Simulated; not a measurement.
# Ba2Ni4Se6, PBEsol: a self-consistent calculation at fixed positions

Program: an electronic-structure code (development build), plane waves with its own PAW datasets. The cell is a known structure type with other elements put in, then strained and with its atoms displaced. It was generated, and needn't be a real material.

## Input

Lengths are in Å, energies in eV and positions fractional. Keys for the starting density, mixing and convergence are left out.

```yaml
crystal:
  lattice:
    - [4.168787, 5.729536, 0.113912]
    - [4.367864, -5.885396, -0.053375]
    - [-0.036432, -0.07882, -5.316885]
  atoms:
    - { symbol: Ba, position: [0.700769, 0.326517, 0.744412] }
    - { symbol: Ba, position: [0.310262, 0.695584, 0.218051] }
    - { symbol: Ni, position: [0.856142, 0.852705, 0.996028] }
    - { symbol: Ni, position: [0.151342, 0.147717, 0.474016] }
    - { symbol: Ni, position: [0.158136, 0.156653, 0.98741] }
    - { symbol: Ni, position: [0.845986, 0.860179, 0.5012] }
    - { symbol: Se, position: [0.582511, 0.819647, 0.765065] }
    - { symbol: Se, position: [0.407391, 0.180872, 0.252878] }
    - { symbol: Se, position: [0.814116, 0.545545, 0.256909] }
    - { symbol: Se, position: [0.153869, 0.409401, 0.762107] }
    - { symbol: Se, position: [0.090628, 0.865222, 0.746439] }
    - { symbol: Se, position: [0.863753, 0.112666, 0.275753] }
kpoints:
  mp_grid: { grid: [3, 3, 4], shift: [0.0, 0.0, 0.5] }
magnetization:
  spin_polarized: false
scf:
  occupations: { method: fermi_dirac }
  lower_state_search: "off"
hamiltonian:
  pseudopotentials: { kind: paw }
  xc: pbesol
basis:
  ecutwfc: 420
```

## Result

- Free energy: -67498.9879 eV per cell, -5624.9157 eV per atom (its zero depends on the PAW datasets)
- Energy extrapolated to zero smearing: -67498.8024 eV per cell
- Valence electrons: 188
- k-points at the start of the run: 18
- Spin: not polarised

Electrons near each atom are the smooth valence density's integral over a sphere (radii in Å: Ba 1.40, Ni 1.38, Se 1.40). The spheres may overlap, only waves up to 11 Å⁻¹ are summed, and the values aren't ionic charges.

| Atom | Electrons |
|---|---|
| Ba 1 | 7.37 |
| Ba 2 | 7.34 |
| Ni 3 | 18.09 |
| Ni 4 | 18.12 |
| Ni 5 | 18.04 |
| Ni 6 | 18.23 |
| Se 7 | 15.17 |
| Se 8 | 15.31 |
| Se 9 | 15.00 |
| Se 10 | 15.15 |
| Se 11 | 15.46 |
| Se 12 | 15.32 |

Long-wave Fourier components of the smooth valence density, as its integral over the cell times exp(-iG·r), in electrons:

| h k l | d, Å | Re | Im |
|---|---|---|---|
| 0 1 0 | 6.994 | 41.0 | -3.03 |
| 1 0 0 | 6.760 | 44.8 | 3.29 |
| 1 -1 0 | 5.803 | 59.0 | 0.57 |
| 0 0 1 | 5.315 | 0.26 | -0.57 |
| 1 1 0 | 4.266 | -24.8 | -0.52 |
| 0 1 1 | 4.244 | -25.4 | 1.98 |
| 1 0 -1 | 4.238 | -16.2 | -8.51 |
| 0 1 -1 | 4.220 | 19.1 | 3.62 |
| 1 0 1 | 4.121 | 11.9 | -0.11 |
| 1 -1 -1 | 3.978 | 18.2 | -0.90 |
| 1 -1 1 | 3.863 | -18.9 | 1.88 |
| 1 -2 0 | 3.571 | 43.6 | 4.45 |
| 0 2 0 | 3.497 | -22.0 | 6.24 |
| 2 -1 0 | 3.477 | 31.5 | -3.18 |

This state isn't known to be the ground state.
